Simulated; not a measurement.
# Ti2Gd2Si2, PBE +U: a self-consistent calculation at fixed positions

Program: an electronic-structure code (development build), plane waves with its own PAW datasets. The cell matches entry 1521559 of the Crystallography Open Database, at 0.970 times its volume per atom.

## Input

Lengths are in Å, energies in eV and positions fractional. Keys for the starting density, mixing and convergence are left out.

```yaml
crystal:
  lattice:
    - [4.00501989, 0.0, 0.0]
    - [0.0, 4.00501989, 0.0]
    - [0.0, 0.0, 7.56261789]
  atoms:
    - { symbol: Ti, position: [0.75, 0.25, 0.0] }
    - { symbol: Ti, position: [0.25, 0.75, 0.0] }
    - { symbol: Gd, position: [0.25, 0.25, 0.651] }
    - { symbol: Gd, position: [0.75, 0.75, 0.349] }
    - { symbol: Si, position: [0.25, 0.25, 0.244] }
    - { symbol: Si, position: [0.75, 0.75, 0.756] }
kpoints:
  mp_grid: { grid: [5, 5, 3], shift: [0.5, 0.5, 0.0] }
magnetization:
  spin_polarized: true
scf:
  occupations: { method: methfessel_paxton, width: 0.0304 }
hamiltonian:
  pseudopotentials: { kind: paw }
  xc: pbe
  hubbard:
    projectors: all-electron-ortho-atomic
    sites: [{ species: Gd, l: f, u_eff: 3.52 }]
basis:
  ecutwfc: 420
```

## Result

- Free energy: -24939.0198 eV per cell, -4156.5033 eV per atom (its zero depends on the PAW datasets)
- Energy extrapolated to zero smearing: -24939.0197 eV per cell
- Valence electrons: 68
- k-points at the start of the run: 12
- Spin: collinear
- Total spin moment of the cell: about 14.0 μB

Electrons near each atom are the smooth valence density's integral over a sphere (radii in Å: Ti 1.40, Gd 1.40, Si 1.40). The spheres may overlap, only waves up to 11 Å⁻¹ are summed, and the values aren't ionic charges. The spin moments are the program's own, from other spheres that don't overlap.

| Atom | Electrons | Spin moment, μB |
|---|---|---|
| Ti 1 | 10.93 | -0.40 |
| Ti 2 | 10.93 | -0.40 |
| Gd 3 | 15.78 | 7.17 |
| Gd 4 | 15.78 | 7.17 |
| Si 5 | 3.50 | -0.04 |
| Si 6 | 3.50 | -0.04 |

Long-wave Fourier components of the smooth valence density, as its integral over the cell times exp(-iG·r), in electrons:

| h k l | d, Å | Re | Im |
|---|---|---|---|
| 0 0 1 | 7.563 | 3.31 | 0.00 |
| 0 0 2 | 3.781 | 5.36 | 0.00 |
| 0 1 1 | 3.539 | 15.9 | 0.00 |
| 0 1 -1 | 3.539 | -15.9 | 0.00 |
| 1 0 1 | 3.539 | 15.9 | 0.00 |
| 1 0 -1 | 3.539 | -15.9 | 0.00 |
| 1 1 0 | 2.832 | -7.79 | 0.00 |
| 1 -1 0 | 2.832 | 7.79 | 0.00 |
| 0 1 2 | 2.749 | -18.2 | 0.00 |
| 0 1 -2 | 2.749 | 18.2 | 0.00 |
| 1 0 2 | 2.749 | -18.2 | 0.00 |
| 1 0 -2 | 2.749 | 18.2 | 0.00 |
| 1 1 1 | 2.652 | 23.8 | 0.00 |
| 1 1 -1 | 2.652 | 23.8 | 0.00 |

This state isn't known to be the ground state.
